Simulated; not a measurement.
# WCu2S4, r2SCAN with spin-orbit coupling: a self-consistent calculation at fixed positions

Program: an electronic-structure code (development build), plane waves with its own PAW datasets. The cell matches entry 7117863 of the Crystallography Open Database, at 1.018 times its volume per atom.

## Input

Lengths are in Å, energies in eV and positions fractional. Keys for the starting density, mixing and convergence are left out.

```yaml
crystal:
  lattice:
    - [0.0, 5.477175, 0.0]
    - [5.477175, 0.0, 0.0]
    - [2.738587, 2.738587, -5.064768]
  atoms:
    - { symbol: W, position: [0.0, 0.0, 0.0], spin: 1, spin_axis: [0.42952, 0.42952, -0.79437] }
    - { symbol: Cu, position: [0.0, 0.5, 0.0], spin: 1, spin_axis: [0.42952, 0.42952, -0.79437] }
    - { symbol: Cu, position: [0.5, 0.0, 0.0], spin: 1, spin_axis: [0.42952, 0.42952, -0.79437] }
    - { symbol: S, position: [0.357, 0.357, 0.7622] }
    - { symbol: S, position: [0.643, 0.1192, 0.2378] }
    - { symbol: S, position: [0.8808, 0.8808, 0.7622] }
    - { symbol: S, position: [0.1192, 0.643, 0.2378] }
kpoints:
  mp_grid: { grid: [4, 4, 4], shift: [0.0, 0.0, 0.5] }
magnetization:
  noncollinear: true
  spin_orbit: true
scf:
  occupations: { method: fermi_dirac, width: 0.0194 }
hamiltonian:
  pseudopotentials: { kind: paw_fr }
  xc: r2scan
basis:
  ecutwfc: 500
```

## Result

- Free energy: -27257.9432 eV per cell, -3893.9919 eV per atom (its zero depends on the PAW datasets)
- Energy extrapolated to zero smearing: -27257.9432 eV per cell
- Valence electrons: 76
- k-points at the start of the run: 32
- Spin: spinor wavefunctions, with every site's spin moment under 0.01 μB

Electrons near each atom are the smooth valence density's integral over a sphere (radii in Å: W 1.40, Cu 1.40, S 1.32). The spheres may overlap, only waves up to 11 Å⁻¹ are summed, and the values aren't ionic charges.

| Atom | Electrons |
|---|---|
| W 1 | 13.02 |
| Cu 2 | 18.92 |
| Cu 3 | 18.92 |
| S 4 | 5.55 |
| S 5 | 5.55 |
| S 6 | 5.55 |
| S 7 | 5.55 |

Long-wave Fourier components of the smooth valence density, as its integral over the cell times exp(-iG·r), in electrons:

| h k l | d, Å | Re | Im |
|---|---|---|---|
| 0 0 1 | 5.065 | 46.3 | 0.00 |
| 0 1 0 | 4.818 | 11.5 | 0.00 |
| 1 0 0 | 4.818 | 11.5 | 0.00 |
| 0 1 1 | 4.818 | 11.5 | 0.00 |
| 1 0 1 | 4.818 | 11.5 | 0.00 |
| 1 -1 0 | 3.873 | -22.6 | 0.00 |
| 1 1 1 | 3.873 | -22.6 | 0.00 |
| 1 1 0 | 3.076 | -21.9 | 10.8 |
| 1 -1 1 | 3.076 | -21.9 | 10.8 |
| 1 -1 -1 | 3.076 | -21.9 | -10.8 |
| 1 1 2 | 3.076 | -21.9 | -10.8 |
| 0 1 -1 | 2.874 | 6.42 | 0.00 |
| 1 0 -1 | 2.874 | 6.42 | 0.00 |
| 0 1 2 | 2.874 | 6.42 | 0.00 |

This state isn't known to be the ground state.
